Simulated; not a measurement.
# C7B, r2SCAN: a self-consistent calculation at fixed positions

Program: an electronic-structure code (development build), plane waves with its own PAW datasets. The cell is a crystal's, with a point defect. It was generated, and needn't be a real material.

## Input

Lengths are in Å, energies in eV and positions fractional. Keys for the starting density, mixing and convergence are left out.

```yaml
crystal:
  lattice:
    - [0.003206, 3.005343, 3.037069]
    - [4.500918, -1.462044, -0.035818]
    - [3.017471, 2.974664, 0.033885]
  atoms:
    - { symbol: C, position: [0.976408, 0.969046, 0.031785] }
    - { symbol: B, position: [0.026541, 0.988339, 0.495099] }
    - { symbol: C, position: [0.489307, 0.52486, 0.25802] }
    - { symbol: C, position: [0.533192, 0.476291, 0.73462] }
    - { symbol: C, position: [0.516105, 0.047803, 0.975918] }
    - { symbol: C, position: [0.51529, 0.013429, 0.516481] }
    - { symbol: C, position: [0.069925, 0.549377, 0.15905] }
    - { symbol: C, position: [0.05466, 0.538944, 0.667909] }
kpoints:
  mp_grid: { grid: [6, 5, 7], shift: [0.0, 0.5, 0.0] }
magnetization:
  spin_polarized: false
scf:
  occupations: { method: cold, width: 0.1601 }
  lower_state_search: "off"
hamiltonian:
  pseudopotentials: { kind: paw }
  xc: r2scan
basis:
  ecutwfc: 500
```

## Result

- Free energy: -1884.3706 eV per cell, -235.5463 eV per atom (its zero depends on the PAW datasets)
- Energy extrapolated to zero smearing: -1884.3711 eV per cell
- Valence electrons: 31
- k-points at the start of the run: 106
- Spin: not polarised

Electrons near each atom are the smooth valence density's integral over a sphere (radii in Å: C 1.06, B 1.15). The spheres may overlap, only waves up to 11 Å⁻¹ are summed, and the values aren't ionic charges.

| Atom | Electrons |
|---|---|
| C 1 | 3.54 |
| B 2 | 2.67 |
| C 3 | 3.56 |
| C 4 | 3.62 |
| C 5 | 3.67 |
| C 6 | 3.52 |
| C 7 | 3.55 |
| C 8 | 3.58 |

Long-wave Fourier components of the smooth valence density, as its integral over the cell times exp(-iG·r), in electrons:

| h k l | d, Å | Re | Im |
|---|---|---|---|
| 0 1 1 | 3.623 | 2.20 | -0.07 |
| 1 0 1 | 3.614 | 0.55 | -0.56 |
| 1 -1 0 | 3.479 | -1.20 | -0.68 |
| 0 1 0 | 3.398 | -0.95 | 0.98 |
| 1 0 0 | 2.993 | -1.29 | -0.76 |
| 1 1 1 | 2.758 | 0.76 | 0.24 |
| 0 0 1 | 2.702 | 0.76 | 0.14 |
| 0 2 1 | 2.302 | -0.39 | -0.14 |
| 1 -1 1 | 2.265 | 1.46 | -0.91 |
| 1 1 2 | 2.118 | -0.92 | 1.55 |
| 1 -2 0 | 2.100 | -0.54 | -0.60 |
| 2 0 1 | 2.044 | 1.18 | 0.51 |
| 1 -2 -1 | 2.037 | 1.98 | -0.17 |
| 2 -1 1 | 2.032 | 0.10 | 0.67 |

This state isn't known to be the ground state.
